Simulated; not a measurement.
# B2N3Ce3Ir2, PBE: a self-consistent calculation at fixed positions

Program: an electronic-structure code (development build), plane waves with its own PAW datasets. The cell is a known structure type with other elements put in, then strained and with its atoms displaced. It was generated, and needn't be a real material.

## Input

Lengths are in Å, energies in eV and positions fractional. Keys for the starting density, mixing and convergence are left out.

```yaml
crystal:
  lattice:
    - [0.004582, 3.606944, -0.017767]
    - [3.611629, 0.004582, -0.022971]
    - [1.873147, 1.856069, -10.318316]
  atoms:
    - { symbol: B, position: [0.201229, 0.201902, 0.604162] }
    - { symbol: B, position: [0.766421, 0.806083, 0.389827] }
    - { symbol: "N", position: [0.129394, 0.100732, 0.775966] }
    - { symbol: "N", position: [0.934193, 0.909042, 0.224395] }
    - { symbol: Ce, position: [0.37292, 0.378731, 0.256055] }
    - { symbol: Ce, position: [0.640124, 0.636285, 0.743006] }
    - { symbol: "N", position: [0.488389, 0.496068, 0.003162] }
    - { symbol: Ce, position: [0.977363, 0.992657, 0.998215] }
    - { symbol: Ir, position: [0.237839, 0.765818, 0.495862] }
    - { symbol: Ir, position: [0.74071, 0.246915, 0.49884] }
kpoints:
  mp_grid: { grid: [5, 5, 2], shift: [0.0, 0.5, 0.0] }
magnetization:
  spin_polarized: false
scf:
  occupations: { method: fermi_dirac }
  lower_state_search: "off"
hamiltonian:
  pseudopotentials: { kind: paw }
  xc: pbe
basis:
  ecutwfc: 420
```

## Result

- Free energy: -45071.1466 eV per cell, -4507.1147 eV per atom (its zero depends on the PAW datasets)
- Energy extrapolated to zero smearing: -45070.9425 eV per cell
- Valence electrons: 91
- k-points at the start of the run: 26
- Spin: not polarised

Electrons near each atom are the smooth valence density's integral over a sphere (radii in Å: B 1.15, N 1.02, Ce 1.40, Ir 1.40). The spheres may overlap, only waves up to 11 Å⁻¹ are summed, and the values aren't ionic charges.

| Atom | Electrons |
|---|---|
| B 1 | 3.48 |
| B 2 | 3.54 |
| N 3 | 4.87 |
| N 4 | 4.88 |
| Ce 5 | 9.47 |
| Ce 6 | 9.44 |
| N 7 | 4.74 |
| Ce 8 | 9.48 |
| Ir 9 | 16.88 |
| Ir 10 | 16.87 |

Long-wave Fourier components of the smooth valence density, as its integral over the cell times exp(-iG·r), in electrons:

| h k l | d, Å | Re | Im |
|---|---|---|---|
| 0 0 1 | 10.297 | -20.3 | -0.60 |
| 0 0 2 | 5.149 | 16.8 | 0.91 |
| 0 1 1 | 3.565 | -0.88 | 0.53 |
| 1 0 1 | 3.559 | -0.11 | 0.08 |
| 0 1 0 | 3.550 | 2.68 | 0.28 |
| 1 0 0 | 3.547 | 1.13 | -0.31 |
| 0 0 3 | 3.432 | -13.6 | -1.05 |
| 0 1 2 | 3.213 | 3.09 | 0.20 |
| 1 0 2 | 3.206 | 2.52 | 0.98 |
| 1 0 -1 | 3.180 | 3.91 | 0.39 |
| 0 1 -1 | 3.180 | 2.04 | -0.09 |
| 0 1 3 | 2.733 | 1.55 | 0.51 |
| 1 0 3 | 2.727 | 1.57 | 1.92 |
| 1 0 -2 | 2.700 | 1.23 | 1.24 |

This state isn't known to be the ground state.
